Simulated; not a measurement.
# Bi2Se2Te, r2SCAN: a self-consistent calculation at fixed positions

Program: an electronic-structure code (development build), plane waves with its own PAW datasets. The cell is strained, with displaced atoms. It was generated, and needn't be a real material.

## Input

Lengths are in Å, energies in eV and positions fractional. Keys for the starting density, mixing and convergence are left out.

```yaml
crystal:
  lattice:
    - [4.12925, 0.009752, 0.077564]
    - [-2.056179, 3.588362, -0.06847]
    - [-1.881718, 1.113273, 9.743084]
  atoms:
    - { symbol: Bi, position: [0.416703, 0.603917, 0.201682] }
    - { symbol: Bi, position: [0.63117, 0.398194, 0.815122] }
    - { symbol: Se, position: [0.226474, 0.796715, 0.634902] }
    - { symbol: Se, position: [0.809962, 0.203587, 0.368357] }
    - { symbol: Te, position: [0.01032, 0.028357, 0.997411] }
kpoints:
  mp_grid: { grid: [5, 5, 2], shift: [0.0, 0.0, 0.5] }
magnetization:
  spin_polarized: false
scf:
  occupations: { method: fermi_dirac, width: 0.1371 }
  lower_state_search: "off"
hamiltonian:
  pseudopotentials: { kind: paw }
  xc: r2scan
basis:
  ecutwfc: 500
```

## Result

- Free energy: -42774.1563 eV per cell, -8554.8313 eV per atom (its zero depends on the PAW datasets)
- Energy extrapolated to zero smearing: -42774.1528 eV per cell
- Valence electrons: 78
- k-points at the start of the run: 25
- Spin: not polarised

Electrons near each atom are the smooth valence density's integral over a sphere (radii in Å: Bi 1.40, Se 1.40, Te 1.40). The spheres may overlap, only waves up to 11 Å⁻¹ are summed, and the values aren't ionic charges.

| Atom | Electrons |
|---|---|
| Bi 1 | 12.70 |
| Bi 2 | 12.73 |
| Se 3 | 14.86 |
| Se 4 | 14.89 |
| Te 5 | 14.28 |

Long-wave Fourier components of the smooth valence density, as its integral over the cell times exp(-iG·r), in electrons:

| h k l | d, Å | Re | Im |
|---|---|---|---|
| 0 0 1 | 9.786 | 4.14 | -0.02 |
| 0 0 2 | 4.893 | -7.09 | 2.22 |
| 0 1 0 | 3.573 | 2.79 | -1.82 |
| 1 0 0 | 3.571 | 2.67 | 0.75 |
| 1 -1 -1 | 3.528 | -0.10 | 1.95 |
| 1 -1 0 | 3.502 | -5.11 | 2.85 |
| 0 1 1 | 3.477 | -5.92 | -1.77 |
| 1 0 -1 | 3.465 | -4.94 | 0.81 |
| 0 0 3 | 3.262 | 13.9 | 2.30 |
| 1 0 1 | 3.254 | 8.15 | 0.90 |
| 0 1 -1 | 3.248 | 7.45 | -2.49 |
| 1 -1 -2 | 3.161 | 9.93 | 0.03 |
| 1 -1 1 | 3.107 | 46.7 | -4.52 |
| 0 1 2 | 3.042 | 45.4 | -3.60 |

This state isn't known to be the ground state.
